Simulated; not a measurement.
# GdLi, r2SCAN: a self-consistent calculation at fixed positions

Program: an electronic-structure code (development build), plane waves with its own PAW datasets. The cell is a known structure type with other elements put in, at an estimated volume. It was generated, and needn't be a real material.

## Input

Lengths are in Å, energies in eV and positions fractional. Keys for the starting density, mixing and convergence are left out.

```yaml
crystal:
  lattice:
    - [1.539848, 2.667093, 0.0]
    - [-1.539848, 2.667093, 0.0]
    - [0.0, 0.0, 5.111666]
  atoms:
    - { symbol: Gd, position: [0.0, 0.0, 0.0] }
    - { symbol: Li, position: [0.3333, 0.3334, 0.5] }
kpoints:
  mp_grid: { grid: [7, 7, 4], shift: [0.0, 0.0, 0.0] }
magnetization:
  spin_polarized: false
scf:
  occupations: { method: gaussian, width: 0.2184 }
  lower_state_search: standard
hamiltonian:
  pseudopotentials: { kind: paw }
  xc: r2scan
basis:
  ecutwfc: 500
```

## Result

- Free energy: -9542.6267 eV per cell, -4771.3134 eV per atom (its zero depends on the PAW datasets)
- Energy extrapolated to zero smearing: -9542.5945 eV per cell
- Valence electrons: 21
- k-points at the start of the run: 99 (the crystal's symmetry wasn't imposed)
- Spin: not polarised

Electrons near each atom are the smooth valence density's integral over a sphere (radii in Å: Gd 1.40, Li 1.40). The spheres may overlap, only waves up to 11 Å⁻¹ are summed, and the values aren't ionic charges.

| Atom | Electrons |
|---|---|
| Gd 1 | 16.13 |
| Li 2 | 2.71 |

Long-wave Fourier components of the smooth valence density, as its integral over the cell times exp(-iG·r), in electrons:

| h k l | d, Å | Re | Im |
|---|---|---|---|
| 0 0 1 | 5.112 | 12.1 | 0.00 |
| 0 1 0 | 2.667 | 8.48 | -1.46 |
| 1 0 0 | 2.667 | 8.48 | -1.46 |
| 1 1 0 | 2.667 | 8.48 | 1.46 |
| 0 0 2 | 2.556 | 10.8 | 0.00 |
| 0 1 1 | 2.365 | 9.11 | 1.36 |
| 0 1 -1 | 2.365 | 9.11 | 1.36 |
| 1 0 1 | 2.365 | 9.11 | 1.36 |
| 1 0 -1 | 2.365 | 9.11 | 1.36 |
| 1 1 1 | 2.365 | 9.11 | -1.36 |
| 1 1 -1 | 2.365 | 9.11 | -1.36 |
| 0 1 2 | 1.845 | 5.09 | -1.24 |
| 0 1 -2 | 1.845 | 5.09 | -1.24 |
| 1 0 2 | 1.845 | 5.09 | -1.24 |

This state isn't known to be the ground state.
